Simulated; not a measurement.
# H8Li2B2, PBE: a self-consistent calculation at fixed positions

Program: an electronic-structure code (development build), plane waves with its own PAW datasets. The cell matches entry 1528472 of the Crystallography Open Database, at 1.028 times its volume per atom.

## Input

Lengths are in Å, energies in eV and positions fractional. Keys for the starting density, mixing and convergence are left out.

```yaml
crystal:
  lattice:
    - [-6.509903, 0.0, 0.0]
    - [0.0, -2.678393, 2.670772]
    - [0.0, 2.678393, 2.670772]
  atoms:
    - { symbol: H, position: [0.75, 0.19602, 0.7549] }
    - { symbol: H, position: [0.25, 0.7549, 0.19602] }
    - { symbol: Li, position: [0.0, 0.0, 0.0] }
    - { symbol: Li, position: [0.5, 0.0, 0.0] }
    - { symbol: B, position: [0.75, 0.016, 0.48496] }
    - { symbol: B, position: [0.25, 0.48496, 0.016] }
    - { symbol: H, position: [0.90376, 0.82263, 0.47225] }
    - { symbol: H, position: [0.09624, 0.47225, 0.82263] }
    - { symbol: H, position: [0.59624, 0.82263, 0.47225] }
    - { symbol: H, position: [0.40376, 0.47225, 0.82263] }
    - { symbol: H, position: [0.75, 0.2399, 0.25086] }
    - { symbol: H, position: [0.25, 0.25086, 0.2399] }
kpoints:
  mp_grid: { grid: [3, 5, 5], shift: [0.0, 0.5, 0.5] }
magnetization:
  spin_polarized: false
scf:
  occupations: { method: fermi_dirac }
  lower_state_search: "off"
hamiltonian:
  pseudopotentials: { kind: paw }
  xc: pbe
basis:
  ecutwfc: 420
```

## Result

- Free energy: -851.8497 eV per cell, -70.9875 eV per atom (its zero depends on the PAW datasets)
- Energy extrapolated to zero smearing: -851.8497 eV per cell
- Valence electrons: 20
- k-points at the start of the run: 18
- Spin: not polarised

Electrons near each atom are the smooth valence density's integral over a sphere (radii in Å: H 0.66, Li 1.40, B 1.15). The spheres may overlap, only waves up to 11 Å⁻¹ are summed, and the values aren't ionic charges.

| Atom | Electrons |
|---|---|
| H 1 | 0.78 |
| H 2 | 0.78 |
| Li 3 | 2.76 |
| Li 4 | 2.76 |
| B 5 | 3.58 |
| B 6 | 3.58 |
| H 7 | 0.77 |
| H 8 | 0.77 |
| H 9 | 0.77 |
| H 10 | 0.77 |
| H 11 | 0.78 |
| H 12 | 0.78 |

Long-wave Fourier components of the smooth valence density, as its integral over the cell times exp(-iG·r), in electrons:

| h k l | d, Å | Re | Im |
|---|---|---|---|
| 0 0 1 | 3.782 | 3.57 | -0.82 |
| 0 1 0 | 3.782 | 3.57 | -0.82 |
| 1 0 1 | 3.271 | -0.56 | -4.85 |
| 1 0 -1 | 3.271 | 0.56 | -4.85 |
| 1 1 0 | 3.271 | 0.56 | 4.85 |
| 1 -1 0 | 3.271 | -0.56 | 4.85 |
| 2 0 0 | 3.255 | -1.40 | 0.00 |
| 0 1 -1 | 2.678 | -0.27 | 0.00 |
| 0 1 1 | 2.671 | 0.36 | -2.17 |
| 1 1 -1 | 2.477 | 1.06 | 0.00 |
| 1 -1 1 | 2.477 | -1.06 | 0.00 |
| 2 0 1 | 2.467 | 2.89 | 1.65 |
| 2 0 -1 | 2.467 | 2.89 | -1.65 |
| 2 1 0 | 2.467 | 2.89 | 1.65 |

This state isn't known to be the ground state.
